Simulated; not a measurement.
# Cr2K2O4, r2SCAN: a self-consistent calculation at fixed positions

Program: an electronic-structure code (development build), plane waves with its own PAW datasets. The cell is a known structure type with other elements put in, at an estimated volume. It was generated, and needn't be a real material.

## Input

Lengths are in Å, energies in eV and positions fractional. Keys for the starting density, mixing and convergence are left out.

```yaml
crystal:
  lattice:
    - [0.0, 3.8619524, 3.8619524]
    - [3.8619524, 0.0, 3.8619524]
    - [3.8619524, 3.8619524, 0.0]
  atoms:
    - { symbol: Cr, position: [0.125, 0.125, 0.125], spin: 3.0 }
    - { symbol: Cr, position: [0.875, 0.875, 0.875], spin: -3.0 }
    - { symbol: K, position: [0.375, 0.375, 0.375], spin: 0.0 }
    - { symbol: K, position: [0.625, 0.625, 0.625], spin: 0.0 }
    - { symbol: O, position: [0.0, 0.0, 0.0], spin: 0.0 }
    - { symbol: O, position: [0.5, 0.0, 0.0], spin: 0.0 }
    - { symbol: O, position: [0.0, 0.0, 0.5], spin: 0.0 }
    - { symbol: O, position: [0.0, 0.5, 0.0], spin: 0.0 }
kpoints:
  mp_grid: { grid: [4, 4, 4], shift: [0.0, 0.0, 0.0] }
magnetization:
  spin_polarized: true
scf:
  occupations: { method: fermi_dirac }
hamiltonian:
  pseudopotentials: { kind: paw }
  xc: r2scan
basis:
  ecutwfc: 500
```

## Result

- Free energy: -12125.2308 eV per cell, -1515.6538 eV per atom (its zero depends on the PAW datasets)
- Energy extrapolated to zero smearing: -12125.1785 eV per cell
- Valence electrons: 70
- k-points at the start of the run: 8
- Spin: collinear
- Total spin moment of the cell: about 1.6 μB

Electrons near each atom are the smooth valence density's integral over a sphere (radii in Å: Cr 1.40, K 1.40, O 0.95). The spheres may overlap, only waves up to 11 Å⁻¹ are summed, and the values aren't ionic charges. The spin moments are the program's own, from other spheres that don't overlap.

| Atom | Electrons | Spin moment, μB |
|---|---|---|
| Cr 1 | 16.75 | 1.62 |
| Cr 2 | 16.75 | -0.66 |
| K 3 | 7.84 | 0.02 |
| K 4 | 7.84 | 0.02 |
| O 5 | 5.96 | -0.01 |
| O 6 | 5.96 | -0.01 |
| O 7 | 5.96 | -0.01 |
| O 8 | 5.96 | -0.01 |

Long-wave Fourier components of the smooth valence density, as the integral over the cell of the density times exp(-iG·r), in electrons:

| h k l | d, Å | Re | Im |
|---|---|---|---|
| 0 0 1 | 4.459 | 17.6 | -0.02 |
| 0 1 0 | 4.459 | 17.6 | -0.02 |
| 1 0 0 | 4.459 | 17.6 | -0.02 |
| 1 1 1 | 4.459 | -17.6 | -0.02 |
| 0 1 -1 | 2.731 | 26.6 | 0.00 |
| 1 0 -1 | 2.731 | 26.6 | 0.00 |
| 1 1 2 | 2.731 | -26.6 | 0.00 |
| 1 2 1 | 2.731 | -26.6 | 0.00 |
| 1 -1 0 | 2.731 | 26.6 | 0.00 |
| 2 1 1 | 2.731 | -26.6 | 0.00 |
| 0 1 2 | 2.329 | 1.81 | 0.01 |
| 0 2 1 | 2.329 | 1.81 | 0.01 |
| 1 0 2 | 2.329 | 1.81 | 0.01 |
| 1 1 -1 | 2.329 | -1.81 | 0.01 |

This state isn't known to be the ground state.
